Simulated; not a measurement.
# Ta3B4, PBE: a self-consistent calculation at fixed positions

Program: an electronic-structure code (development build), plane waves with its own PAW datasets. The cell is a slab in vacuum. It was generated, and needn't be a real material.

## Input

Lengths are in Å, energies in eV and positions fractional. Keys for the starting density, mixing and convergence are left out.

```yaml
crystal:
  lattice:
    - [3.229636, 0.0, 0.0]
    - [-1.621188, -7.381243, 0.0]
    - [0.0, 0.0, 19.71726296]
  atoms:
    - { symbol: Ta, position: [0.494075, 0.010028, 0.46258874] }
    - { symbol: B, position: [0.402969, 0.823977, 0.56890568] }
    - { symbol: B, position: [0.609178, 0.318873, 0.53129347] }
    - { symbol: Ta, position: [0.207328, 0.355991, 0.43109432] }
    - { symbol: Ta, position: [0.839818, 0.692382, 0.50789828] }
    - { symbol: B, position: [0.982827, 0.959464, 0.55414561] }
    - { symbol: B, position: [0.123723, 0.199562, 0.53633471] }
kpoints:
  mp_grid: { grid: [6, 3, 1], shift: [0.5, 0.0, 0.0] }
magnetization:
  spin_polarized: false
scf:
  occupations: { method: fermi_dirac, width: 0.0155 }
  lower_state_search: "off"
hamiltonian:
  pseudopotentials: { kind: paw }
  xc: pbe
efield:
  axis: 3
  dipole_correction: true
  amplitude: -0.295
basis:
  ecutwfc: 420
```

## Result

- Free energy: -30413.0464 eV per cell, -4344.7209 eV per atom (its zero depends on the PAW datasets)
- Energy extrapolated to zero smearing: -30413.0422 eV per cell
- Valence electrons: 51
- k-points at the start of the run: 9
- Spin: not polarised

Electrons near each atom are the smooth valence density's integral over a sphere (radii in Å: Ta 1.40, B 1.15). The spheres may overlap, only waves up to 11 Å⁻¹ are summed, and the values aren't ionic charges.

| Atom | Electrons |
|---|---|
| Ta 1 | 11.01 |
| B 2 | 2.87 |
| B 3 | 2.77 |
| Ta 4 | 10.95 |
| Ta 5 | 11.20 |
| B 6 | 3.05 |
| B 7 | 3.06 |

Long-wave Fourier components of the smooth valence density, as the integral over the cell of the density times exp(-iG·r), in electrons:

| h k l | d, Å | Re | Im |
|---|---|---|---|
| 0 0 1 | 19.717 | -47.9 | -4.13 |
| 0 0 2 | 9.859 | 39.6 | 7.16 |
| 0 1 0 | 7.381 | 3.82 | -0.86 |
| 0 1 1 | 6.913 | -8.27 | 1.51 |
| 0 1 -1 | 6.913 | 0.65 | -1.13 |
| 0 0 3 | 6.572 | -28.5 | -8.45 |
| 0 1 2 | 5.909 | 11.4 | -0.41 |
| 0 1 -2 | 5.909 | -3.99 | 3.61 |
| 0 0 4 | 4.929 | 17.1 | 8.00 |
| 0 1 3 | 4.909 | -12.5 | -2.24 |
| 0 1 -3 | 4.909 | 5.54 | -5.66 |
| 0 1 4 | 4.099 | 11.4 | 5.75 |
| 0 1 -4 | 4.099 | -5.38 | 6.61 |
| 0 0 5 | 3.943 | -7.54 | -6.24 |

This state isn't known to be the ground state.
